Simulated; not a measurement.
# SeO2Gd2, PBE +U: a self-consistent calculation at fixed positions

Program: an electronic-structure code (development build), plane waves with its own PAW datasets. The cell matches entry 2310835 of the Crystallography Open Database, at 0.961 times its volume per atom.

## Input

Lengths are in Å, energies in eV and positions fractional. Keys for the starting density, mixing and convergence are left out.

```yaml
crystal:
  lattice:
    - [3.82141296, 0.0, 0.0]
    - [-1.91070648, 3.30944426, 0.0]
    - [0.0, 0.0, 6.76270705]
  atoms:
    - { symbol: Se, position: [0.0, 0.0, 0.0] }
    - { symbol: O, position: [0.3333, 0.6667, 0.62] }
    - { symbol: O, position: [0.6667, 0.3333, 0.38] }
    - { symbol: Gd, position: [0.3333, 0.6667, 0.29] }
    - { symbol: Gd, position: [0.6667, 0.3333, 0.71] }
kpoints:
  mp_grid: { grid: [5, 5, 3], shift: [0.0, 0.0, 0.5] }
magnetization:
  spin_polarized: true
scf:
  occupations: { method: fermi_dirac }
hamiltonian:
  pseudopotentials: { kind: paw }
  xc: pbe
  hubbard: { projectors: atomic, sites: [{ species: Gd, l: f, u_eff: 6.85 }] }
basis:
  ecutwfc: 420
```

## Result

- Free energy: -25277.7968 eV per cell, -5055.5594 eV per atom (its zero depends on the PAW datasets)
- Energy extrapolated to zero smearing: -25277.7968 eV per cell
- Valence electrons: 64
- k-points at the start of the run: 38 (the crystal's symmetry wasn't imposed)
- Spin: collinear
- Total spin moment of the cell: about 0.0 μB

Electrons near each atom are the smooth valence density's integral over a sphere (radii in Å: Se 1.40, O 0.95, Gd 1.40). The spheres may overlap, only waves up to 11 Å⁻¹ are summed, and the values aren't ionic charges. The spin moments are the program's own, from other spheres that don't overlap.

| Atom | Electrons | Spin moment, μB |
|---|---|---|
| Se 1 | 15.27 | 0.00 |
| O 2 | 5.75 | 0.02 |
| O 3 | 5.75 | -0.02 |
| Gd 4 | 15.84 | 6.83 |
| Gd 5 | 15.84 | -6.83 |

Long-wave Fourier components of the smooth valence density, as its integral over the cell times exp(-iG·r), in electrons:

| h k l | d, Å | Re | Im |
|---|---|---|---|
| 0 0 1 | 6.763 | -1.36 | 0.00 |
| 0 0 2 | 3.381 | -7.62 | 0.00 |
| 0 1 0 | 3.309 | -4.52 | 0.00 |
| 1 0 0 | 3.309 | -4.52 | 0.00 |
| 1 -1 0 | 3.309 | -4.54 | 0.00 |
| 0 1 1 | 2.973 | 28.8 | 0.00 |
| 0 1 -1 | 2.973 | 4.88 | 0.00 |
| 1 0 1 | 2.973 | 4.88 | 0.00 |
| 1 0 -1 | 2.973 | 28.8 | 0.00 |
| 1 -1 1 | 2.973 | 28.8 | 0.00 |
| 1 -1 -1 | 2.973 | 4.89 | 0.00 |
| 0 1 2 | 2.365 | 15.7 | 0.00 |
| 0 1 -2 | 2.365 | 16.4 | 0.00 |
| 1 0 2 | 2.365 | 16.4 | 0.00 |

This state isn't known to be the ground state.
